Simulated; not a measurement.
# CsIO3, r2SCAN: a self-consistent calculation at fixed positions

Program: an electronic-structure code (development build), plane waves with its own PAW datasets. The cell is strained, with displaced atoms. It was generated, and needn't be a real material.

## Input

Lengths are in Å, energies in eV and positions fractional. Keys for the starting density, mixing and convergence are left out.

```yaml
crystal:
  lattice:
    - [3.369214, 1.944456, 2.761018]
    - [-3.284055, 1.829128, 2.738261]
    - [-0.057297, -3.797858, 2.766809]
  atoms:
    - { symbol: Cs, position: [0.300181, 0.304448, 0.305295] }
    - { symbol: I, position: [0.803012, 0.768599, 0.814748] }
    - { symbol: O, position: [0.817341, 0.404154, 0.801332] }
    - { symbol: O, position: [0.828089, 0.820497, 0.376158] }
    - { symbol: O, position: [0.3975, 0.807404, 0.791537] }
kpoints:
  mp_grid: { grid: [4, 4, 4], shift: [0.5, 0.5, 0.0] }
magnetization:
  spin_polarized: false
scf:
  occupations: { method: fermi_dirac, width: 0.06 }
  lower_state_search: "off"
hamiltonian:
  pseudopotentials: { kind: paw }
  xc: r2scan
basis:
  ecutwfc: 500
```

## Result

- Free energy: -14915.7794 eV per cell, -2983.1559 eV per atom (its zero depends on the PAW datasets)
- Energy extrapolated to zero smearing: -14915.7794 eV per cell
- Valence electrons: 44
- k-points at the start of the run: 32
- Spin: not polarised

Electrons near each atom are the smooth valence density's integral over a sphere (radii in Å: Cs 1.40, I 1.40, O 0.95). The spheres may overlap, only waves up to 11 Å⁻¹ are summed, and the values aren't ionic charges.

| Atom | Electrons |
|---|---|
| Cs 1 | 6.70 |
| I 2 | 15.72 |
| O 3 | 5.85 |
| O 4 | 5.55 |
| O 5 | 5.61 |

Long-wave Fourier components of the smooth valence density, as the integral over the cell of the density times exp(-iG·r), in electrons:

| h k l | d, Å | Re | Im |
|---|---|---|---|
| 1 0 0 | 4.770 | 2.95 | 13.5 |
| 0 0 1 | 4.696 | 2.43 | 13.2 |
| 0 1 0 | 4.647 | -0.50 | 14.6 |
| 0 1 1 | 3.367 | -13.1 | 1.29 |
| 1 0 1 | 3.351 | -11.1 | 3.56 |
| 1 0 -1 | 3.342 | 10.7 | 1.96 |
| 1 1 0 | 3.333 | -13.1 | 1.38 |
| 1 -1 0 | 3.325 | 10.6 | -2.30 |
| 0 1 -1 | 3.243 | 9.93 | 3.74 |
| 1 1 1 | 2.755 | 7.75 | -5.85 |
| 1 -1 -1 | 2.746 | -3.97 | 3.11 |
| 1 -1 1 | 2.682 | -0.68 | -4.48 |
| 1 1 -1 | 2.682 | -8.04 | -1.42 |
| 2 0 0 | 2.385 | -10.9 | 15.4 |

This state isn't known to be the ground state.
